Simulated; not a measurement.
# O6HfNa2H6, PBE: a self-consistent calculation at fixed positions

Program: an electronic-structure code (development build), plane waves with its own PAW datasets. The cell matches entry 1522053 of the Crystallography Open Database, at 1.010 times its volume per atom.

## Input

Lengths are in Å, energies in eV and positions fractional. Keys for the starting density, mixing and convergence are left out.

```yaml
crystal:
  lattice:
    - [3.010193, 1.737936, 4.750297]
    - [-3.010193, 1.737936, 4.750297]
    - [0.0, -3.475873, 4.750297]
  atoms:
    - { symbol: O, position: [0.587, 0.866, 0.29] }
    - { symbol: O, position: [0.29, 0.587, 0.866] }
    - { symbol: O, position: [0.866, 0.29, 0.587] }
    - { symbol: O, position: [0.413, 0.134, 0.71] }
    - { symbol: O, position: [0.71, 0.413, 0.134] }
    - { symbol: O, position: [0.134, 0.71, 0.413] }
    - { symbol: Hf, position: [0.5, 0.5, 0.5] }
    - { symbol: Na, position: [0.8323, 0.8324, 0.8323] }
    - { symbol: Na, position: [0.1677, 0.1676, 0.1677] }
    - { symbol: H, position: [0.64, 0.94, 0.37] }
    - { symbol: H, position: [0.37, 0.64, 0.94] }
    - { symbol: H, position: [0.94, 0.37, 0.64] }
    - { symbol: H, position: [0.36, 0.06, 0.63] }
    - { symbol: H, position: [0.63, 0.36, 0.06] }
    - { symbol: H, position: [0.06, 0.63, 0.36] }
kpoints:
  mp_grid: { grid: [4, 4, 4], shift: [0.5, 0.5, 0.5] }
magnetization:
  spin_polarized: false
scf:
  occupations: { method: fermi_dirac }
  lower_state_search: "off"
hamiltonian:
  pseudopotentials: { kind: paw }
  xc: pbe
basis:
  ecutwfc: 420
```

## Result

- Free energy: -22203.6849 eV per cell, -1480.2457 eV per atom (its zero depends on the PAW datasets)
- Energy extrapolated to zero smearing: -22203.6849 eV per cell
- Valence electrons: 86
- k-points at the start of the run: 32
- Spin: not polarised

Electrons near each atom are the smooth valence density's integral over a sphere (radii in Å: O 0.95, Hf 1.40, Na 1.40, H 0.66). The spheres may overlap, only waves up to 11 Å⁻¹ are summed, and the values aren't ionic charges.

| Atom | Electrons |
|---|---|
| O 1 | 5.86 |
| O 2 | 5.86 |
| O 3 | 5.86 |
| O 4 | 5.86 |
| O 5 | 5.86 |
| O 6 | 5.86 |
| Hf 7 | 24.36 |
| Na 8 | 8.35 |
| Na 9 | 8.35 |
| H 10 | 1.00 |
| H 11 | 1.00 |
| H 12 | 1.00 |
| H 13 | 1.00 |
| H 14 | 1.00 |
| H 15 | 1.00 |

Long-wave Fourier components of the smooth valence density, as its integral over the cell times exp(-iG·r), in electrons:

| h k l | d, Å | Re | Im |
|---|---|---|---|
| 0 0 1 | 4.896 | -19.3 | 0.00 |
| 0 1 0 | 4.896 | -19.3 | 0.00 |
| 1 0 0 | 4.896 | -19.3 | 0.00 |
| 1 1 1 | 4.750 | -34.3 | 0.00 |
| 1 1 0 | 4.208 | 15.9 | 0.00 |
| 0 1 1 | 4.208 | 15.9 | 0.00 |
| 1 0 1 | 4.208 | 15.9 | 0.00 |
| 0 1 -1 | 3.010 | 17.0 | 0.00 |
| 1 0 -1 | 3.010 | 17.0 | 0.00 |
| 1 -1 0 | 3.010 | 17.0 | 0.00 |
| 1 1 2 | 2.942 | 7.73 | 0.00 |
| 1 2 1 | 2.942 | 7.72 | 0.00 |
| 2 1 1 | 2.942 | 7.72 | 0.00 |
| 1 1 -1 | 2.564 | -3.86 | 0.00 |

This state isn't known to be the ground state.
